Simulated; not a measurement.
# Te4Th2I4, r2SCAN: a self-consistent calculation at fixed positions

Program: an electronic-structure code (development build), plane waves with its own PAW datasets. The cell is strained, with displaced atoms. It was generated, and needn't be a real material.

## Input

Lengths are in Å, energies in eV and positions fractional. Keys for the starting density, mixing and convergence are left out.

```yaml
crystal:
  lattice:
    - [7.445421, -0.219019, -0.367844]
    - [3.928145, -7.308485, -0.386801]
    - [3.077565, -0.284139, -7.654434]
  atoms:
    - { symbol: Te, position: [0.088697, 0.017308, 0.628514] }
    - { symbol: Te, position: [0.851419, 0.037284, 0.354019] }
    - { symbol: Th, position: [0.116989, 0.758831, 0.001694] }
    - { symbol: Th, position: [0.82025, 0.330954, 0.01799] }
    - { symbol: Te, position: [0.611343, 0.02489, 0.142734] }
    - { symbol: Te, position: [0.351734, 0.964442, 0.897] }
    - { symbol: I, position: [0.395146, 0.596608, 0.26878] }
    - { symbol: I, position: [0.010111, 0.552948, 0.791003] }
    - { symbol: I, position: [0.588392, 0.385275, 0.756728] }
    - { symbol: I, position: [0.099118, 0.357787, 0.240433] }
kpoints:
  mp_grid: { grid: [3, 3, 3], shift: [0.5, 0.5, 0.5] }
magnetization:
  spin_polarized: false
scf:
  occupations: { method: fermi_dirac, width: 0.0104 }
  lower_state_search: "off"
hamiltonian:
  pseudopotentials: { kind: paw }
  xc: r2scan
basis:
  ecutwfc: 500
```

## Result

- Free energy: -84588.7003 eV per cell, -8458.8700 eV per atom (its zero depends on the PAW datasets)
- Energy extrapolated to zero smearing: -84588.6992 eV per cell
- Valence electrons: 156
- k-points at the start of the run: 14
- Spin: not polarised

Electrons near each atom are the smooth valence density's integral over a sphere (radii in Å: Te 1.40, Th 1.40, I 1.40). The spheres may overlap, only waves up to 11 Å⁻¹ are summed, and the values aren't ionic charges.

| Atom | Electrons |
|---|---|
| Te 1 | 13.96 |
| Te 2 | 14.03 |
| Th 3 | 8.49 |
| Th 4 | 8.51 |
| Te 5 | 14.06 |
| Te 6 | 14.16 |
| I 7 | 15.16 |
| I 8 | 15.25 |
| I 9 | 15.12 |
| I 10 | 15.11 |

Long-wave Fourier components of the smooth valence density, as its integral over the cell times exp(-iG·r), in electrons:

| h k l | d, Å | Re | Im |
|---|---|---|---|
| 0 0 1 | 7.486 | 24.6 | -5.20 |
| 0 1 0 | 7.183 | 4.21 | -11.1 |
| 1 1 0 | 6.201 | 19.5 | 2.07 |
| 1 1 1 | 6.147 | -1.01 | 0.80 |
| 1 0 0 | 6.047 | 13.7 | -7.12 |
| 1 0 1 | 5.803 | -6.69 | 3.50 |
| 0 1 1 | 5.320 | -8.36 | -1.75 |
| 0 1 -1 | 5.055 | -1.02 | 9.63 |
| 1 0 -1 | 4.059 | -13.7 | -7.47 |
| 1 1 -1 | 4.041 | -31.3 | -5.14 |
| 1 2 1 | 4.016 | 36.3 | 9.28 |
| 1 1 2 | 3.997 | 3.13 | -9.30 |
| 1 2 0 | 3.970 | -3.47 | -0.41 |
| 1 -1 0 | 3.851 | -17.9 | 7.96 |

This state isn't known to be the ground state.
